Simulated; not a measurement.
# S4C12, r2SCAN: a self-consistent calculation at fixed positions

Program: an electronic-structure code (development build), plane waves with its own PAW datasets. The cell is a known structure type with other elements put in, at an estimated volume. It was generated, and needn't be a real material.

## Input

Lengths are in Å, energies in eV and positions fractional. Keys for the starting density, mixing and convergence are left out.

```yaml
crystal:
  lattice:
    - [5.16485, 0.0, 0.0]
    - [0.0, 5.16485, 0.0]
    - [0.0, 0.0, 5.16485]
  atoms:
    - { symbol: S, position: [0.737, 0.737, 0.737] }
    - { symbol: S, position: [0.737, 0.263, 0.263] }
    - { symbol: S, position: [0.263, 0.263, 0.737] }
    - { symbol: S, position: [0.263, 0.737, 0.263] }
    - { symbol: C, position: [0.25, 0.25, 0.25] }
    - { symbol: C, position: [0.25, 0.75, 0.75] }
    - { symbol: C, position: [0.75, 0.75, 0.25] }
    - { symbol: C, position: [0.75, 0.25, 0.75] }
    - { symbol: C, position: [0.0, 0.0, 0.0] }
    - { symbol: C, position: [0.5, 0.5, 0.5] }
    - { symbol: C, position: [0.0, 0.5, 0.5] }
    - { symbol: C, position: [0.5, 0.0, 0.5] }
    - { symbol: C, position: [0.5, 0.5, 0.0] }
    - { symbol: C, position: [0.5, 0.0, 0.0] }
    - { symbol: C, position: [0.0, 0.5, 0.0] }
    - { symbol: C, position: [0.0, 0.0, 0.5] }
kpoints:
  mp_grid: { grid: [4, 4, 4], shift: [0.5, 0.5, 0.5] }
magnetization:
  spin_polarized: false
scf:
  occupations: { method: fermi_dirac }
  lower_state_search: "off"
hamiltonian:
  pseudopotentials: { kind: paw }
  xc: r2scan
basis:
  ecutwfc: 500
```

## Result

- Free energy: -6581.4111 eV per cell, -411.3382 eV per atom (its zero depends on the PAW datasets)
- Energy extrapolated to zero smearing: -6581.3102 eV per cell
- Valence electrons: 72
- k-points at the start of the run: 4
- Spin: not polarised

Electrons near each atom are the smooth valence density's integral over a sphere (radii in Å: S 1.32, C 1.06). The spheres may overlap, only waves up to 11 Å⁻¹ are summed, and the values aren't ionic charges.

| Atom | Electrons |
|---|---|
| S 1 | 5.48 |
| S 2 | 5.48 |
| S 3 | 5.48 |
| S 4 | 5.48 |
| C 5 | 3.28 |
| C 6 | 3.28 |
| C 7 | 3.28 |
| C 8 | 3.28 |
| C 9 | 3.28 |
| C 10 | 3.54 |
| C 11 | 3.43 |
| C 12 | 3.43 |
| C 13 | 3.43 |
| C 14 | 3.34 |
| C 15 | 3.34 |
| C 16 | 3.34 |

Long-wave Fourier components of the smooth valence density, as its integral over the cell times exp(-iG·r), in electrons:

| h k l | d, Å | Re | Im |
|---|---|---|---|
| 0 0 1 | 5.165 | -1.42 | 0.00 |
| 0 1 0 | 5.165 | -1.42 | 0.00 |
| 1 0 0 | 5.165 | -1.42 | 0.00 |
| 0 1 1 | 3.652 | 0.09 | 0.00 |
| 0 1 -1 | 3.652 | 0.09 | 0.00 |
| 1 0 1 | 3.652 | 0.09 | 0.00 |
| 1 0 -1 | 3.652 | 0.09 | 0.00 |
| 1 1 0 | 3.652 | 0.09 | 0.00 |
| 1 -1 0 | 3.652 | 0.09 | 0.00 |
| 1 1 1 | 2.982 | -0.01 | -0.98 |
| 1 1 -1 | 2.982 | -0.01 | 0.98 |
| 1 -1 1 | 2.982 | -0.01 | 0.98 |
| 1 -1 -1 | 2.982 | -0.01 | -0.98 |
| 0 0 2 | 2.582 | 0.12 | 0.00 |

This state isn't known to be the ground state.
